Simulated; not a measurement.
# CCl2H2, a composed functional: a self-consistent calculation at fixed positions

Program: an electronic-structure code (development build), plane waves with its own PAW datasets. The system is an isolated atom, molecule or cluster in a periodic box.

## Input

Lengths are in Å, energies in eV and positions fractional. Keys for the starting density, mixing and convergence are left out.

```yaml
crystal:
  lattice:
    - [10.345289, 0.0, 0.0]
    - [0.0, 10.010927, 0.0]
    - [0.0, 0.0, 10.39327]
  atoms:
    - { symbol: C, position: [0.474922911, 0.50583467, 0.444380923] }
    - { symbol: Cl, position: [0.610743022, 0.59774196, 0.38745996] }
    - { symbol: Cl, position: [0.457121375, 0.532526918, 0.61254004] }
    - { symbol: H, position: [0.389256978, 0.537210123, 0.396061791] }
    - { symbol: H, position: [0.493245706, 0.40225804, 0.427472082] }
kpoints:
  mp_grid: { grid: [1, 1, 1], shift: [0.0, 0.0, 0.0] }
magnetization:
  spin_polarized: false
scf:
  occupations: { method: fermi_dirac }
  lower_state_search: "off"
hamiltonian:
  pseudopotentials: { kind: paw }
  xc: { exchange: r2scan, correlation: pbe }
basis:
  ecutwfc: 500
```

## Result

- Free energy: -2452.4041 eV per cell, -490.4808 eV per atom (its zero depends on the PAW datasets)
- Energy extrapolated to zero smearing: -2452.4041 eV per cell
- Valence electrons: 20
- k-points at the start of the run: 1
- Spin: not polarised

Electrons near each atom are the smooth valence density's integral over a sphere (radii in Å: C 1.06, Cl 1.28, H 0.66). The spheres may overlap, only waves up to 11 Å⁻¹ are summed, and the values aren't ionic charges.

| Atom | Electrons |
|---|---|
| C 1 | 4.41 |
| Cl 2 | 6.37 |
| Cl 3 | 6.37 |
| H 4 | 0.92 |
| H 5 | 0.91 |

Long-wave Fourier components of the smooth valence density, as its integral over the cell times exp(-iG·r), in electrons:

| h k l | d, Å | Re | Im |
|---|---|---|---|
| 0 0 1 | 10.393 | -15.2 | -2.18 |
| 1 0 0 | 10.345 | -16.9 | 1.33 |
| 0 1 0 | 10.011 | -17.3 | 5.02 |
| 1 0 1 | 7.332 | 16.1 | 0.40 |
| 1 0 -1 | 7.332 | 9.71 | -1.98 |
| 0 1 1 | 7.210 | 14.7 | -2.20 |
| 0 1 -1 | 7.210 | 11.7 | -4.92 |
| 1 1 0 | 7.194 | 12.8 | -4.36 |
| 1 -1 0 | 7.194 | 16.5 | 3.25 |
| 1 1 1 | 5.915 | -13.4 | 3.83 |
| 1 1 -1 | 5.915 | -6.54 | 2.02 |
| 1 -1 1 | 5.915 | -14.2 | -4.60 |
| 1 -1 -1 | 5.915 | -11.0 | -0.29 |
| 0 0 2 | 5.197 | 4.92 | 3.37 |

This state isn't known to be the ground state.
